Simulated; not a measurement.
# BC2Ge, PBE: a self-consistent calculation at fixed positions

Program: an electronic-structure code (development build), plane waves with its own PAW datasets. The cell is a known structure type with other elements put in, at an estimated volume. It was generated, and needn't be a real material.

## Input

Lengths are in Å, energies in eV and positions fractional. Keys for the starting density, mixing and convergence are left out.

```yaml
crystal:
  lattice:
    - [2.809521, 0.0, 0.0]
    - [0.0, 2.78107, 0.0]
    - [0.0, 0.0, 3.986564]
  atoms:
    - { symbol: B, position: [0.5, 0.0, 0.124] }
    - { symbol: C, position: [0.0, 0.0, 0.866] }
    - { symbol: C, position: [0.0, 0.5, 0.631] }
    - { symbol: Ge, position: [0.5, 0.5, 0.38] }
kpoints:
  mp_grid: { grid: [6, 6, 5], shift: [0.5, 0.0, 0.5] }
magnetization:
  spin_polarized: false
scf:
  occupations: { method: cold, width: 0.0127 }
  lower_state_search: "off"
hamiltonian:
  pseudopotentials: { kind: paw }
  xc: pbe
basis:
  ecutwfc: 420
```

## Result

- Free energy: -4946.0908 eV per cell, -1236.5227 eV per atom (its zero depends on the PAW datasets)
- Energy extrapolated to zero smearing: -4946.0908 eV per cell
- Valence electrons: 25
- k-points at the start of the run: 36
- Spin: not polarised

Electrons near each atom are the smooth valence density's integral over a sphere (radii in Å: B 1.15, C 1.06, Ge 1.40). The spheres may overlap, only waves up to 11 Å⁻¹ are summed, and the values aren't ionic charges.

| Atom | Electrons |
|---|---|
| B 1 | 3.98 |
| C 2 | 4.02 |
| C 3 | 4.51 |
| Ge 4 | 15.23 |

Long-wave Fourier components of the smooth valence density, as its integral over the cell times exp(-iG·r), in electrons:

| h k l | d, Å | Re | Im |
|---|---|---|---|
| 0 0 1 | 3.987 | -6.74 | -4.73 |
| 1 0 0 | 2.809 | -6.43 | 0.00 |
| 0 1 0 | 2.781 | -8.07 | 0.00 |
| 1 0 1 | 2.296 | 5.22 | 8.69 |
| 1 0 -1 | 2.296 | 5.22 | -8.69 |
| 0 1 1 | 2.281 | 8.80 | 4.86 |
| 0 1 -1 | 2.281 | 8.80 | -4.86 |
| 0 0 2 | 1.993 | 0.27 | 6.64 |
| 1 1 0 | 1.976 | 6.60 | 0.00 |
| 1 -1 0 | 1.976 | 6.60 | 0.00 |
| 1 1 1 | 1.771 | -3.75 | -4.27 |
| 1 1 -1 | 1.771 | -3.75 | 4.27 |
| 1 -1 1 | 1.771 | -3.75 | -4.27 |
| 1 -1 -1 | 1.771 | -3.75 | 4.27 |

This state isn't known to be the ground state.
